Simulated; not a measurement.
# Ag2Mg2As2, PBE: a self-consistent calculation at fixed positions

Program: an electronic-structure code (development build), plane waves with its own PAW datasets. The cell is disordered. It was generated, and needn't be a real material.

## Input

Lengths are in Å, energies in eV and positions fractional. Keys for the starting density, mixing and convergence are left out.

```yaml
crystal:
  lattice:
    - [5.043128, 0.341905, -0.180186]
    - [0.153918, 6.698209, 0.625751]
    - [0.112298, 0.602682, 3.659964]
  atoms:
    - { symbol: Ag, position: [0.842637, 0.334724, 0.609076] }
    - { symbol: Ag, position: [0.59572, 0.615888, 0.98044] }
    - { symbol: Mg, position: [0.487995, 0.030188, 0.741833] }
    - { symbol: Mg, position: [0.255749, 0.303845, 0.118459] }
    - { symbol: As, position: [0.085922, 0.681352, 0.186457] }
    - { symbol: As, position: [0.884332, 0.029525, 0.251272] }
kpoints:
  mp_grid: { grid: [4, 3, 5], shift: [0.0, 0.5, 0.5] }
magnetization:
  spin_polarized: false
scf:
  occupations: { method: fermi_dirac }
  lower_state_search: "off"
hamiltonian:
  pseudopotentials: { kind: paw }
  xc: pbe
basis:
  ecutwfc: 420
```

## Result

- Free energy: -28740.0462 eV per cell, -4790.0077 eV per atom (its zero depends on the PAW datasets)
- Energy extrapolated to zero smearing: -28740.0101 eV per cell
- Valence electrons: 88
- k-points at the start of the run: 31
- Spin: not polarised

Electrons near each atom are the smooth valence density's integral over a sphere (radii in Å: Ag 1.40, Mg 1.40, As 1.40). The spheres may overlap, only waves up to 11 Å⁻¹ are summed, and the values aren't ionic charges.

| Atom | Electrons |
|---|---|
| Ag 1 | 18.14 |
| Ag 2 | 18.07 |
| Mg 3 | 9.00 |
| Mg 4 | 9.06 |
| As 5 | 13.92 |
| As 6 | 14.04 |

Long-wave Fourier components of the smooth valence density, as the integral over the cell of the density times exp(-iG·r), in electrons:

| h k l | d, Å | Re | Im |
|---|---|---|---|
| 0 1 0 | 6.483 | -8.10 | -3.77 |
| 1 0 0 | 5.038 | 7.22 | 15.5 |
| 1 1 0 | 4.160 | 6.39 | -6.39 |
| 1 -1 0 | 3.818 | -2.58 | 5.51 |
| 0 0 1 | 3.589 | 12.5 | -8.28 |
| 0 1 1 | 3.545 | 1.31 | 14.1 |
| 0 2 0 | 3.241 | -0.89 | -11.6 |
| 1 0 -1 | 2.946 | -2.27 | 10.7 |
| 1 1 1 | 2.944 | 18.2 | -5.89 |
| 1 0 1 | 2.900 | -21.6 | -26.8 |
| 1 -1 -1 | 2.857 | 18.1 | 16.4 |
| 0 1 -1 | 2.848 | -16.7 | 17.3 |
| 1 2 0 | 2.842 | -8.57 | 19.2 |
| 0 2 1 | 2.784 | -10.7 | -16.1 |

This state isn't known to be the ground state.
